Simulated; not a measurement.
# Ba2Cd4Se6, a composed functional: a self-consistent calculation at fixed positions

Program: an electronic-structure code (development build), plane waves with its own PAW datasets. The cell is a known structure type with other elements put in, then strained and with its atoms displaced. It was generated, and needn't be a real material.

## Input

Lengths are in Å, energies in eV and positions fractional. Keys for the starting density, mixing and convergence are left out.

```yaml
crystal:
  lattice:
    - [4.967057, 6.196787, -0.18748]
    - [5.08021, -6.285376, 0.015013]
    - [0.103792, 0.095407, -5.934892]
  atoms:
    - { symbol: Ba, position: [0.677449, 0.313342, 0.747982] }
    - { symbol: Ba, position: [0.303471, 0.668842, 0.236034] }
    - { symbol: Cd, position: [0.842671, 0.854494, 0.02789] }
    - { symbol: Cd, position: [0.12824, 0.142529, 0.52709] }
    - { symbol: Cd, position: [0.14444, 0.154087, 0.983279] }
    - { symbol: Cd, position: [0.850325, 0.849251, 0.505006] }
    - { symbol: Se, position: [0.581247, 0.83159, 0.749088] }
    - { symbol: Se, position: [0.401654, 0.17084, 0.224451] }
    - { symbol: Se, position: [0.837378, 0.586895, 0.239299] }
    - { symbol: Se, position: [0.146047, 0.412703, 0.749776] }
    - { symbol: Se, position: [0.108155, 0.879002, 0.743116] }
    - { symbol: Se, position: [0.886004, 0.12388, 0.249689] }
kpoints:
  mp_grid: { grid: [3, 3, 3], shift: [0.0, 0.0, 0.0] }
magnetization:
  spin_polarized: false
scf:
  occupations: { method: gaussian, width: 0.0235 }
  lower_state_search: "off"
hamiltonian:
  pseudopotentials: { kind: paw }
  xc: { exchange: r2scan, correlation: pbe }
basis:
  ecutwfc: 500
```

## Result

- Free energy: -77877.3390 eV per cell, -6489.7782 eV per atom (its zero depends on the PAW datasets)
- Energy extrapolated to zero smearing: -77877.3390 eV per cell
- Valence electrons: 196
- k-points at the start of the run: 14
- Spin: not polarised

Electrons near each atom are the smooth valence density's integral over a sphere (radii in Å: Ba 1.40, Cd 1.40, Se 1.40). The spheres may overlap, only waves up to 11 Å⁻¹ are summed, and the values aren't ionic charges.

| Atom | Electrons |
|---|---|
| Ba 1 | 7.23 |
| Ba 2 | 7.24 |
| Cd 3 | 18.93 |
| Cd 4 | 18.97 |
| Cd 5 | 19.02 |
| Cd 6 | 18.96 |
| Se 7 | 15.09 |
| Se 8 | 15.08 |
| Se 9 | 15.12 |
| Se 10 | 15.15 |
| Se 11 | 15.30 |
| Se 12 | 15.29 |

Long-wave Fourier components of the smooth valence density, as its integral over the cell times exp(-iG·r), in electrons:

| h k l | d, Å | Re | Im |
|---|---|---|---|
| 0 1 0 | 7.895 | 47.8 | -0.76 |
| 1 0 0 | 7.752 | 53.9 | 2.06 |
| 1 -1 0 | 6.238 | 65.0 | 3.95 |
| 0 0 1 | 5.930 | 3.03 | 2.53 |
| 1 1 0 | 5.021 | -28.0 | -1.61 |
| 1 0 1 | 4.822 | 16.1 | 0.00 |
| 0 1 1 | 4.757 | -13.3 | -0.47 |
| 0 1 -1 | 4.726 | 11.4 | -5.08 |
| 1 0 -1 | 4.606 | -23.7 | -3.28 |
| 1 -1 1 | 4.370 | -18.7 | -1.36 |
| 1 -1 -1 | 4.229 | 18.2 | -1.16 |
| 0 2 0 | 3.947 | -24.9 | -0.39 |
| 1 1 1 | 3.900 | 1.36 | 0.49 |
| 2 0 0 | 3.876 | -15.8 | -1.97 |

This state isn't known to be the ground state.
